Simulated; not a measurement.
# V2N2, BLYP: a self-consistent calculation at fixed positions

Program: an electronic-structure code (development build), plane waves with its own PAW datasets. The cell is a slab in vacuum. It was generated, and needn't be a real material.

## Input

Lengths are in Å, energies in eV and positions fractional. Keys for the starting density, mixing and convergence are left out.

```yaml
crystal:
  lattice:
    - [2.888815, 0.0, 0.0]
    - [-1.408058, -2.548356, 0.0]
    - [0.0, 0.0, 17.237818]
  atoms:
    - { symbol: V, position: [0.791659, 0.272926, 0.112467], spin: 2.0 }
    - { symbol: V, position: [0.2299, 0.043814, 0.24411], spin: -2.0 }
    - { symbol: "N", position: [0.129129, 0.996377, 0.029177] }
    - { symbol: "N", position: [0.424005, 0.621659, 0.167958] }
kpoints:
  mp_grid: { grid: [7, 7, 1], shift: [0.0, 0.5, 0.0] }
magnetization:
  spin_polarized: true
scf:
  occupations: { method: fermi_dirac, width: 0.024 }
hamiltonian:
  pseudopotentials: { kind: paw }
  xc: blyp
basis:
  ecutwfc: 420
```

## Result

- Free energy: -6608.0504 eV per cell, -1652.0126 eV per atom (its zero depends on the PAW datasets)
- Energy extrapolated to zero smearing: -6608.0486 eV per cell
- Valence electrons: 36
- k-points at the start of the run: 25
- Spin: collinear, with every site's spin moment under 0.01 μB

Electrons near each atom are the smooth valence density's integral over a sphere (radii in Å: V 1.40, N 1.02). The spheres may overlap, only waves up to 11 Å⁻¹ are summed, and the values aren't ionic charges.

| Atom | Electrons |
|---|---|
| V 1 | 13.14 |
| V 2 | 12.36 |
| N 3 | 4.44 |
| N 4 | 5.19 |

Long-wave Fourier components of the smooth valence density, as its integral over the cell times exp(-iG·r), in electrons:

| h k l | d, Å | Re | Im |
|---|---|---|---|
| 0 0 1 | 17.238 | 17.5 | -26.2 |
| 0 0 2 | 8.619 | -8.18 | -18.6 |
| 0 0 3 | 5.746 | -7.75 | -0.52 |
| 0 0 4 | 4.309 | 1.62 | -0.64 |
| 0 0 5 | 3.448 | -2.43 | -5.30 |
| 0 0 6 | 2.873 | -6.92 | 2.38 |
| 0 1 0 | 2.548 | 6.59 | -7.12 |
| 1 0 0 | 2.529 | 2.08 | -3.43 |
| 0 1 1 | 2.521 | -3.65 | -9.36 |
| 0 1 -1 | 2.521 | 6.09 | 0.41 |
| 1 0 1 | 2.502 | -1.97 | 2.14 |
| 1 0 -1 | 2.502 | 6.06 | 2.54 |
| 1 -1 0 | 2.498 | -1.60 | -4.96 |
| 1 -1 1 | 2.472 | -6.92 | 0.45 |

This state isn't known to be the ground state.
